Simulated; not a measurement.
# ZnO8H4, a composed functional: a self-consistent calculation at fixed positions

Program: an electronic-structure code (development build), plane waves with its own PAW datasets. The cell is a slab in vacuum. It was generated, and needn't be a real material.

## Input

Lengths are in Å, energies in eV and positions fractional. Keys for the starting density, mixing and convergence are left out.

```yaml
crystal:
  lattice:
    - [7.052128, 0.0, 0.0]
    - [0.356814, -4.847105, 0.0]
    - [0.0, 0.0, 20.17766128]
  atoms:
    - { symbol: Zn, position: [0.882623, 0.077237, 0.46434929] }
    - { symbol: O, position: [0.446414, 0.430007, 0.57874206] }
    - { symbol: O, position: [0.123184, 0.298555, 0.47561456] }
    - { symbol: O, position: [0.485683, 0.509965, 0.46942094] }
    - { symbol: O, position: [0.309419, 0.674502, 0.4666894] }
    - { symbol: H, position: [0.595097, 0.585511, 0.4498408] }
    - { symbol: H, position: [0.28939, 0.81296, 0.4272375] }
    - { symbol: H, position: [0.461279, 0.333446, 0.42125794] }
    - { symbol: H, position: [0.320741, 0.835353, 0.50602346] }
    - { symbol: O, position: [0.537799, 0.371729, 0.53373809] }
    - { symbol: O, position: [0.117077, 0.551658, 0.4761118] }
    - { symbol: O, position: [0.686856, 0.174682, 0.52605395] }
    - { symbol: O, position: [0.955121, 0.707672, 0.48512534] }
kpoints:
  mp_grid: { grid: [3, 4, 1], shift: [0.0, 0.0, 0.0] }
magnetization:
  spin_polarized: false
scf:
  occupations: { method: fermi_dirac }
  lower_state_search: "off"
hamiltonian:
  pseudopotentials: { kind: paw }
  xc: { exchange: { rpw86: 0.13, rpbe: 0.87 }, correlation: pbesol }
efield:
  axis: 3
  dipole_correction: true
basis:
  ecutwfc: 420
```

## Result

- Free energy: -7928.7727 eV per cell, -609.9056 eV per atom (its zero depends on the PAW datasets)
- Energy extrapolated to zero smearing: -7928.6903 eV per cell
- Valence electrons: 64
- k-points at the start of the run: 7
- Spin: not polarised

Electrons near each atom are the smooth valence density's integral over a sphere (radii in Å: Zn 1.40, O 0.95, H 0.66). The spheres may overlap, only waves up to 11 Å⁻¹ are summed, and the values aren't ionic charges.

| Atom | Electrons |
|---|---|
| Zn 1 | 11.55 |
| O 2 | 6.28 |
| O 3 | 6.08 |
| O 4 | 6.10 |
| O 5 | 6.09 |
| H 6 | 1.06 |
| H 7 | 0.87 |
| H 8 | 0.58 |
| H 9 | 0.72 |
| O 10 | 6.68 |
| O 11 | 6.48 |
| O 12 | 5.78 |
| O 13 | 5.87 |

Long-wave Fourier components of the smooth valence density, as its integral over the cell times exp(-iG·r), in electrons:

| h k l | d, Å | Re | Im |
|---|---|---|---|
| 0 0 1 | 20.178 | -61.5 | -3.38 |
| 0 0 2 | 10.089 | 54.5 | 6.79 |
| 1 0 0 | 7.033 | -0.81 | -0.98 |
| 0 0 3 | 6.726 | -44.5 | -10.2 |
| 1 0 1 | 6.641 | -1.09 | -4.61 |
| 1 0 -1 | 6.641 | 1.10 | 6.09 |
| 1 0 2 | 5.769 | 4.38 | 9.76 |
| 1 0 -2 | 5.769 | -0.11 | -10.0 |
| 0 0 4 | 5.044 | 33.3 | 13.5 |
| 1 0 3 | 4.861 | -8.35 | -13.6 |
| 1 0 -3 | 4.861 | -1.42 | 12.3 |
| 0 1 0 | 4.847 | -12.8 | -7.95 |
| 0 1 1 | 4.713 | 14.5 | 5.66 |
| 0 1 -1 | 4.713 | 9.48 | 9.17 |

This state isn't known to be the ground state.
